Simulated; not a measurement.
# Ba2MnTeO6, PBE +U: a self-consistent calculation at fixed positions

Program: an electronic-structure code (development build), plane waves with its own PAW datasets. The cell is strained, with displaced atoms. It was generated, and needn't be a real material.

## Input

Lengths are in Å, energies in eV and positions fractional. Keys for the starting density, mixing and convergence are left out.

```yaml
crystal:
  lattice:
    - [0.042821, 4.117651, 4.242728]
    - [4.162166, 0.078062, 4.207486]
    - [4.176048, 4.096291, 0.06418]
  atoms:
    - { symbol: Ba, position: [0.157573, 0.26914, 0.28231] }
    - { symbol: Ba, position: [0.698615, 0.784703, 0.762751] }
    - { symbol: Mn, position: [0.00351, 0.024746, 0.945995] }
    - { symbol: Te, position: [0.480939, 0.496625, 0.568318] }
    - { symbol: O, position: [0.699676, 0.295729, 0.226194] }
    - { symbol: O, position: [0.239506, 0.772995, 0.221408] }
    - { symbol: O, position: [0.24339, 0.739124, 0.764365] }
    - { symbol: O, position: [0.735537, 0.279604, 0.712603] }
    - { symbol: O, position: [0.289324, 0.313925, 0.699743] }
    - { symbol: O, position: [0.752238, 0.671144, 0.279435] }
kpoints:
  mp_grid: { grid: [4, 4, 4], shift: [0.5, 0.0, 0.5] }
magnetization:
  spin_polarized: true
scf:
  occupations: { method: fermi_dirac }
hamiltonian:
  pseudopotentials: { kind: paw }
  xc: pbe
  hubbard:
    projectors: atomic
    sites: [{ species: Mn, l: d, u_eff: 2.76 }]
    double_counting: amf
basis:
  ecutwfc: 420
```

## Result

- Free energy: -26181.0445 eV per cell, -2618.1044 eV per atom (its zero depends on the PAW datasets)
- Energy extrapolated to zero smearing: -26181.0438 eV per cell
- Valence electrons: 87
- k-points at the start of the run: 32
- Spin: collinear
- Total spin moment of the cell: about 1.0 μB

Electrons near each atom are the smooth valence density's integral over a sphere (radii in Å: Ba 1.40, Mn 1.40, Te 1.40, O 0.95). The spheres may overlap, only waves up to 11 Å⁻¹ are summed, and the values aren't ionic charges. The spin moments are the program's own, from other spheres that don't overlap.

| Atom | Electrons | Spin moment, μB |
|---|---|---|
| Ba 1 | 7.50 | 0.00 |
| Ba 2 | 7.40 | 0.00 |
| Mn 3 | 14.34 | 0.78 |
| Te 4 | 16.66 | 0.00 |
| O 5 | 5.58 | 0.02 |
| O 6 | 5.58 | 0.02 |
| O 7 | 5.85 | 0.02 |
| O 8 | 6.04 | 0.01 |
| O 9 | 6.04 | 0.00 |
| O 10 | 5.74 | -0.01 |

Eigenvalues of the Hubbard occupation matrices (spin up; spin down):

- Mn 3 3d: 0.10 0.24 0.98 0.99 0.99; 0.11 0.12 0.25 0.97 0.99

Long-wave Fourier components of the smooth valence density, as the integral over the cell of the density times exp(-iG·r), in electrons:

| h k l | d, Å | Re | Im |
|---|---|---|---|
| 1 1 1 | 4.846 | -3.47 | 5.19 |
| 1 0 0 | 4.780 | -0.99 | -1.12 |
| 0 0 1 | 4.747 | -1.68 | 8.72 |
| 0 1 0 | 4.725 | -6.03 | -2.27 |
| 1 1 0 | 4.192 | 25.0 | -3.02 |
| 0 1 1 | 4.147 | 22.1 | 3.45 |
| 1 0 1 | 4.067 | 22.0 | -4.50 |
| 1 2 1 | 2.958 | 19.1 | -3.00 |
| 2 1 1 | 2.955 | 16.0 | 5.39 |
| 1 0 -1 | 2.938 | 14.4 | 3.85 |
| 1 1 2 | 2.924 | 14.0 | -4.70 |
| 0 1 -1 | 2.885 | 16.5 | 1.10 |
| 1 -1 0 | 2.884 | 15.6 | -0.08 |
| 2 2 1 | 2.543 | 9.20 | 1.14 |

This state isn't known to be the ground state.
